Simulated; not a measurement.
# BeNa4P2, PBE: a self-consistent calculation at fixed positions

Program: an electronic-structure code (development build), plane waves with its own PAW datasets. The cell is a known structure type with other elements put in, at an estimated volume. It was generated, and needn't be a real material.

## Input

Lengths are in Å, energies in eV and positions fractional. Keys for the starting density, mixing and convergence are left out.

```yaml
crystal:
  lattice:
    - [2.731767, 4.731558, 0.0]
    - [-2.731767, 4.731558, 0.0]
    - [-2.731767, 1.577183, 8.650357]
  atoms:
    - { symbol: Be, position: [0.0, 0.0, 0.0] }
    - { symbol: Na, position: [0.3921, 0.2158, 0.1763] }
    - { symbol: Na, position: [0.6079, 0.7842, 0.8237] }
    - { symbol: P, position: [0.0884, 0.8232, 0.2652] }
    - { symbol: P, position: [0.9116, 0.1768, 0.7348] }
    - { symbol: Na, position: [0.208, 0.584, 0.624] }
    - { symbol: Na, position: [0.792, 0.416, 0.376] }
kpoints:
  mp_grid: { grid: [4, 4, 2], shift: [0.0, 0.5, 0.0] }
magnetization:
  spin_polarized: false
scf:
  occupations: { method: fermi_dirac }
  lower_state_search: "off"
hamiltonian:
  pseudopotentials: { kind: paw }
  xc: pbe
basis:
  ecutwfc: 420
```

## Result

- Free energy: -7551.0584 eV per cell, -1078.7226 eV per atom (its zero depends on the PAW datasets)
- Energy extrapolated to zero smearing: -7551.0569 eV per cell
- Valence electrons: 48
- k-points at the start of the run: 12
- Spin: not polarised

Electrons near each atom are the smooth valence density's integral over a sphere (radii in Å: Be 1.31, Na 1.40, P 1.39). The spheres may overlap, only waves up to 11 Å⁻¹ are summed, and the values aren't ionic charges.

| Atom | Electrons |
|---|---|
| Be 1 | 1.48 |
| Na 2 | 8.16 |
| Na 3 | 8.16 |
| P 4 | 4.23 |
| P 5 | 4.23 |
| Na 6 | 8.16 |
| Na 7 | 8.16 |

Long-wave Fourier components of the smooth valence density, as its integral over the cell times exp(-iG·r), in electrons:

| h k l | d, Å | Re | Im |
|---|---|---|---|
| 0 0 1 | 8.650 | -3.69 | 0.00 |
| 1 1 0 | 4.655 | -0.82 | 0.00 |
| 0 1 1 | 4.655 | -0.82 | 0.00 |
| 1 0 0 | 4.655 | -0.82 | 0.00 |
| 0 1 0 | 4.445 | -5.77 | 0.00 |
| 1 0 -1 | 4.445 | -5.77 | 0.00 |
| 1 1 1 | 4.445 | -5.77 | 0.00 |
| 0 0 2 | 4.325 | -14.5 | 0.00 |
| 1 1 -1 | 3.823 | -8.54 | 0.00 |
| 0 1 2 | 3.823 | -8.54 | 0.00 |
| 1 0 1 | 3.823 | -8.54 | 0.00 |
| 0 1 -1 | 3.497 | 23.4 | 0.00 |
| 1 0 -2 | 3.497 | 23.4 | 0.00 |
| 1 1 2 | 3.497 | 23.4 | 0.00 |

This state isn't known to be the ground state.
